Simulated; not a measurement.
# Cd6P2Sr6, PBE: a self-consistent calculation at fixed positions

Program: an electronic-structure code (development build), plane waves with its own PAW datasets. The cell is a known structure type with other elements put in, at an estimated volume. It was generated, and needn't be a real material.

## Input

Lengths are in Å, energies in eV and positions fractional. Keys for the starting density, mixing and convergence are left out.

```yaml
crystal:
  lattice:
    - [3.897932, 6.751413, 0.0]
    - [-3.897932, 6.751413, 0.0]
    - [0.0, 0.0, 7.285195]
  atoms:
    - { symbol: Cd, position: [0.0, 0.0, 0.5] }
    - { symbol: Cd, position: [0.5, 0.5, 0.0] }
    - { symbol: Cd, position: [0.0, 0.5, 0.0] }
    - { symbol: Cd, position: [0.5, 0.0, 0.0] }
    - { symbol: Cd, position: [0.3333, 0.3334, 0.4935] }
    - { symbol: Cd, position: [0.6667, 0.6666, 0.5065] }
    - { symbol: P, position: [0.3333, 0.3334, 0.8403] }
    - { symbol: P, position: [0.6667, 0.6666, 0.1597] }
    - { symbol: Sr, position: [0.1669, 0.1655, 0.3316] }
    - { symbol: Sr, position: [0.6676, 0.1669, 0.3316] }
    - { symbol: Sr, position: [0.1655, 0.6676, 0.3316] }
    - { symbol: Sr, position: [0.8331, 0.8345, 0.6684] }
    - { symbol: Sr, position: [0.3324, 0.8331, 0.6684] }
    - { symbol: Sr, position: [0.8345, 0.3324, 0.6684] }
kpoints:
  mp_grid: { grid: [3, 3, 3], shift: [0.0, 0.0, 0.0] }
magnetization:
  spin_polarized: false
scf:
  occupations: { method: fermi_dirac, width: 0.1436 }
  lower_state_search: "off"
hamiltonian:
  pseudopotentials: { kind: paw }
  xc: pbe
basis:
  ecutwfc: 420
```

## Result

- Free energy: -72288.6110 eV per cell, -5163.4722 eV per atom (its zero depends on the PAW datasets)
- Energy extrapolated to zero smearing: -72288.2942 eV per cell
- Valence electrons: 190
- k-points at the start of the run: 14
- Spin: not polarised

Electrons near each atom are the smooth valence density's integral over a sphere (radii in Å: Cd 1.40, P 1.39, Sr 1.40). The spheres may overlap, only waves up to 11 Å⁻¹ are summed, and the values aren't ionic charges.

| Atom | Electrons |
|---|---|
| Cd 1 | 19.63 |
| Cd 2 | 18.84 |
| Cd 3 | 18.84 |
| Cd 4 | 18.84 |
| Cd 5 | 19.19 |
| Cd 6 | 19.19 |
| P 7 | 4.43 |
| P 8 | 4.43 |
| Sr 9 | 8.36 |
| Sr 10 | 8.36 |
| Sr 11 | 8.36 |
| Sr 12 | 8.36 |
| Sr 13 | 8.36 |
| Sr 14 | 8.36 |

Long-wave Fourier components of the smooth valence density, as its integral over the cell times exp(-iG·r), in electrons:

| h k l | d, Å | Re | Im |
|---|---|---|---|
| 0 0 1 | 7.285 | -20.6 | 0.00 |
| 0 1 0 | 6.751 | -14.0 | 0.00 |
| 1 0 0 | 6.751 | -14.0 | 0.00 |
| 1 1 0 | 6.751 | -14.0 | 0.00 |
| 0 1 1 | 4.952 | -29.4 | 0.00 |
| 0 1 -1 | 4.952 | -15.6 | 0.00 |
| 1 0 1 | 4.952 | -29.4 | 0.00 |
| 1 0 -1 | 4.952 | -15.6 | 0.00 |
| 1 1 1 | 4.952 | -15.6 | 0.00 |
| 1 1 -1 | 4.952 | -29.4 | 0.00 |
| 1 -1 0 | 3.898 | 25.0 | 0.00 |
| 1 2 0 | 3.898 | 25.0 | 0.00 |
| 2 1 0 | 3.898 | 25.0 | 0.00 |
| 0 0 2 | 3.643 | 70.8 | 0.00 |

This state isn't known to be the ground state.
